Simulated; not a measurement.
# RbCl2Cr, a composed functional: a self-consistent calculation at fixed positions

Program: an electronic-structure code (development build), plane waves with its own PAW datasets. The cell is disordered. It was generated, and needn't be a real material.

## Input

Lengths are in Å, energies in eV and positions fractional. Keys for the starting density, mixing and convergence are left out.

```yaml
crystal:
  lattice:
    - [5.640848, 0.404636, -0.721814]
    - [0.330885, 4.448273, -0.490405]
    - [-0.27258, 0.655821, 4.72066]
  atoms:
    - { symbol: Rb, position: [0.312627, 0.254426, 0.377192] }
    - { symbol: Cl, position: [0.683623, 0.690827, 0.180043] }
    - { symbol: Cr, position: [0.859465, 0.301647, 0.793013] }
    - { symbol: Cl, position: [0.195509, 0.780534, 0.844671] }
kpoints:
  mp_grid: { grid: [3, 4, 4], shift: [0.5, 0.5, 0.5] }
magnetization:
  spin_polarized: false
scf:
  occupations: { method: gaussian, width: 0.0305 }
  lower_state_search: "off"
hamiltonian:
  pseudopotentials: { kind: paw }
  xc: { exchange: { slater: 0.87, rpbe: 0.13 }, correlation: vwn5 }
basis:
  ecutwfc: 420
```

## Result

- Free energy: -8626.0547 eV per cell, -2156.5137 eV per atom (its zero depends on the PAW datasets)
- Energy extrapolated to zero smearing: -8626.0477 eV per cell
- Valence electrons: 37
- k-points at the start of the run: 24
- Spin: not polarised

Electrons near each atom are the smooth valence density's integral over a sphere (radii in Å: Rb 1.40, Cl 1.28, Cr 1.40). The spheres may overlap, only waves up to 11 Å⁻¹ are summed, and the values aren't ionic charges.

| Atom | Electrons |
|---|---|
| Rb 1 | 7.46 |
| Cl 2 | 6.11 |
| Cr 3 | 12.65 |
| Cl 4 | 6.13 |

Long-wave Fourier components of the smooth valence density, as its integral over the cell times exp(-iG·r), in electrons:

| h k l | d, Å | Re | Im |
|---|---|---|---|
| 1 0 0 | 5.540 | 4.69 | 2.87 |
| 0 0 1 | 4.696 | 3.88 | 6.29 |
| 0 1 0 | 4.426 | -4.69 | -6.83 |
| 1 0 -1 | 3.946 | 7.35 | -5.93 |
| 1 1 0 | 3.772 | 2.04 | -9.34 |
| 0 1 1 | 3.308 | 5.00 | 3.59 |
| 1 0 1 | 3.304 | -0.85 | 14.4 |
| 1 -1 0 | 3.211 | -4.36 | 0.00 |
| 0 1 -1 | 3.140 | -6.76 | 5.26 |
| 1 1 -1 | 3.057 | -1.21 | -17.0 |
| 1 -1 -1 | 2.844 | -2.44 | 16.9 |
| 1 1 1 | 2.837 | 10.6 | 7.81 |
| 2 0 0 | 2.770 | -8.77 | 7.04 |
| 2 0 -1 | 2.597 | 6.05 | -1.31 |

This state isn't known to be the ground state.
